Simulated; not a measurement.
# Pb3O8N2, PBE: a self-consistent calculation at fixed positions

Program: an electronic-structure code (development build), plane waves with its own PAW datasets. The cell is a crystal's, with a point defect. It was generated, and needn't be a real material.

## Input

Lengths are in Å, energies in eV and positions fractional. Keys for the starting density, mixing and convergence are left out.

```yaml
crystal:
  lattice:
    - [2.326053, -2.208922, -4.84014]
    - [-0.068808, 3.280265, -4.916504]
    - [5.321037, 2.129721, 4.893704]
  atoms:
    - { symbol: Pb, position: [0.9929, 0.009309, 0.990578] }
    - { symbol: O, position: [0.328261, 0.329373, 0.011396] }
    - { symbol: O, position: [0.671031, 0.670923, 0.99451] }
    - { symbol: O, position: [0.27868, 0.277863, 0.319096] }
    - { symbol: "N", position: [0.756257, 0.286943, 0.317868] }
    - { symbol: O, position: [0.26837, 0.761961, 0.32046] }
    - { symbol: O, position: [0.73706, 0.711644, 0.692276] }
    - { symbol: O, position: [0.717941, 0.237633, 0.68846] }
    - { symbol: O, position: [0.245832, 0.729436, 0.699336] }
    - { symbol: Pb, position: [0.20698, 0.206688, 0.6242] }
    - { symbol: Pb, position: [0.785758, 0.783286, 0.373277] }
    - { symbol: O, position: [0.395404, 0.392097, 0.234976] }
    - { symbol: "N", position: [0.584674, 0.580498, 0.773789] }
kpoints:
  mp_grid: { grid: [4, 4, 3], shift: [0.5, 0.0, 0.5] }
magnetization:
  spin_polarized: false
scf:
  occupations: { method: fermi_dirac, width: 0.0539 }
  lower_state_search: "off"
hamiltonian:
  pseudopotentials: { kind: paw }
  xc: pbe
basis:
  ecutwfc: 420
```

## Result

- Free energy: -41000.6722 eV per cell, -3153.8979 eV per atom (its zero depends on the PAW datasets)
- Energy extrapolated to zero smearing: -41000.6389 eV per cell
- Valence electrons: 100
- k-points at the start of the run: 24
- Spin: not polarised

Electrons near each atom are the smooth valence density's integral over a sphere (radii in Å: Pb 1.40, O 0.95, N 1.02). The spheres may overlap, only waves up to 11 Å⁻¹ are summed, and the values aren't ionic charges.

| Atom | Electrons |
|---|---|
| Pb 1 | 11.67 |
| O 2 | 5.47 |
| O 3 | 5.54 |
| O 4 | 5.47 |
| N 5 | 4.31 |
| O 6 | 5.34 |
| O 7 | 5.38 |
| O 8 | 5.41 |
| O 9 | 5.41 |
| Pb 10 | 11.67 |
| Pb 11 | 11.67 |
| O 12 | 5.44 |
| N 13 | 4.58 |

Long-wave Fourier components of the smooth valence density, as its integral over the cell times exp(-iG·r), in electrons:

| h k l | d, Å | Re | Im |
|---|---|---|---|
| 0 0 1 | 6.763 | -5.05 | 0.75 |
| 0 1 0 | 5.007 | -0.13 | -0.50 |
| 1 0 0 | 4.975 | 0.32 | -1.54 |
| 1 1 -1 | 4.880 | -0.55 | -2.57 |
| 0 1 -1 | 4.658 | 1.91 | -1.94 |
| 1 1 0 | 4.520 | -0.70 | 0.61 |
| 1 0 -1 | 4.513 | 3.81 | -0.52 |
| 1 0 1 | 3.641 | -1.11 | 2.41 |
| 0 1 1 | 3.594 | 0.83 | 0.89 |
| 1 1 -2 | 3.563 | -0.35 | -2.97 |
| 0 0 2 | 3.381 | -8.79 | 1.52 |
| 0 1 -2 | 3.227 | 23.4 | -1.38 |
| 1 1 1 | 3.168 | 21.3 | 2.79 |
| 1 0 -2 | 3.138 | 19.8 | 1.22 |

This state isn't known to be the ground state.
